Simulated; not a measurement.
# TiPt2Br6, r2SCAN with spin-orbit coupling: a self-consistent calculation at fixed positions

Program: an electronic-structure code (development build), plane waves with its own PAW datasets. The cell is a known structure type with other elements put in, at an estimated volume. It was generated, and needn't be a real material.

## Input

Lengths are in Å, energies in eV and positions fractional. Keys for the starting density, mixing and convergence are left out.

```yaml
crystal:
  lattice:
    - [0.0, 4.846565, 4.846565]
    - [4.846565, 0.0, 4.846565]
    - [4.846565, 4.846565, 0.0]
  atoms:
    - { symbol: Ti, position: [0.0, 0.0, 0.0] }
    - { symbol: Pt, position: [0.25, 0.25, 0.25] }
    - { symbol: Pt, position: [0.75, 0.75, 0.75] }
    - { symbol: Br, position: [0.765, 0.235, 0.235] }
    - { symbol: Br, position: [0.235, 0.765, 0.235] }
    - { symbol: Br, position: [0.235, 0.765, 0.765] }
    - { symbol: Br, position: [0.765, 0.235, 0.765] }
    - { symbol: Br, position: [0.235, 0.235, 0.765] }
    - { symbol: Br, position: [0.765, 0.765, 0.235] }
kpoints:
  mp_grid: { grid: [3, 3, 3], shift: [0.0, 0.0, 0.0] }
magnetization:
  noncollinear: true
  spin_orbit: true
scf:
  occupations: { method: fermi_dirac, width: 0.0471 }
hamiltonian:
  pseudopotentials: { kind: paw_fr }
  xc: r2scan
basis:
  ecutwfc: 500
```

## Result

- Free energy: -44260.8994 eV per cell, -4917.8777 eV per atom (its zero depends on the PAW datasets)
- Energy extrapolated to zero smearing: -44260.8340 eV per cell
- Valence electrons: 90
- k-points at the start of the run: 4
- Spin: spinor wavefunctions, with every site's spin moment under 0.01 μB

Electrons near each atom are the smooth valence density's integral over a sphere (radii in Å: Ti 1.40, Pt 1.40, Br 1.40). The spheres may overlap, only waves up to 11 Å⁻¹ are summed, and the values aren't ionic charges.

| Atom | Electrons |
|---|---|
| Ti 1 | 11.93 |
| Pt 2 | 16.40 |
| Pt 3 | 16.40 |
| Br 4 | 6.19 |
| Br 5 | 6.19 |
| Br 6 | 6.19 |
| Br 7 | 6.19 |
| Br 8 | 6.19 |
| Br 9 | 6.19 |

Long-wave Fourier components of the smooth valence density, as its integral over the cell times exp(-iG·r), in electrons:

| h k l | d, Å | Re | Im |
|---|---|---|---|
| 0 0 1 | 5.596 | 13.1 | 0.00 |
| 0 1 0 | 5.596 | 13.1 | 0.00 |
| 1 0 0 | 5.596 | 13.1 | 0.00 |
| 1 1 1 | 5.596 | 13.1 | 0.00 |
| 0 1 1 | 4.847 | -9.49 | 0.00 |
| 1 0 1 | 4.847 | -9.49 | 0.00 |
| 1 1 0 | 4.847 | -9.49 | 0.00 |
| 0 1 -1 | 3.427 | 25.2 | 0.00 |
| 1 0 -1 | 3.427 | 25.2 | 0.00 |
| 1 1 2 | 3.427 | 25.2 | 0.00 |
| 1 2 1 | 3.427 | 25.2 | 0.00 |
| 1 -1 0 | 3.427 | 25.2 | 0.00 |
| 2 1 1 | 3.427 | 25.2 | 0.00 |
| 0 1 2 | 2.923 | 6.59 | 0.00 |

A later search on this cell and these settings reached a state 15 meV per atom lower, so the state above isn't the ground state.
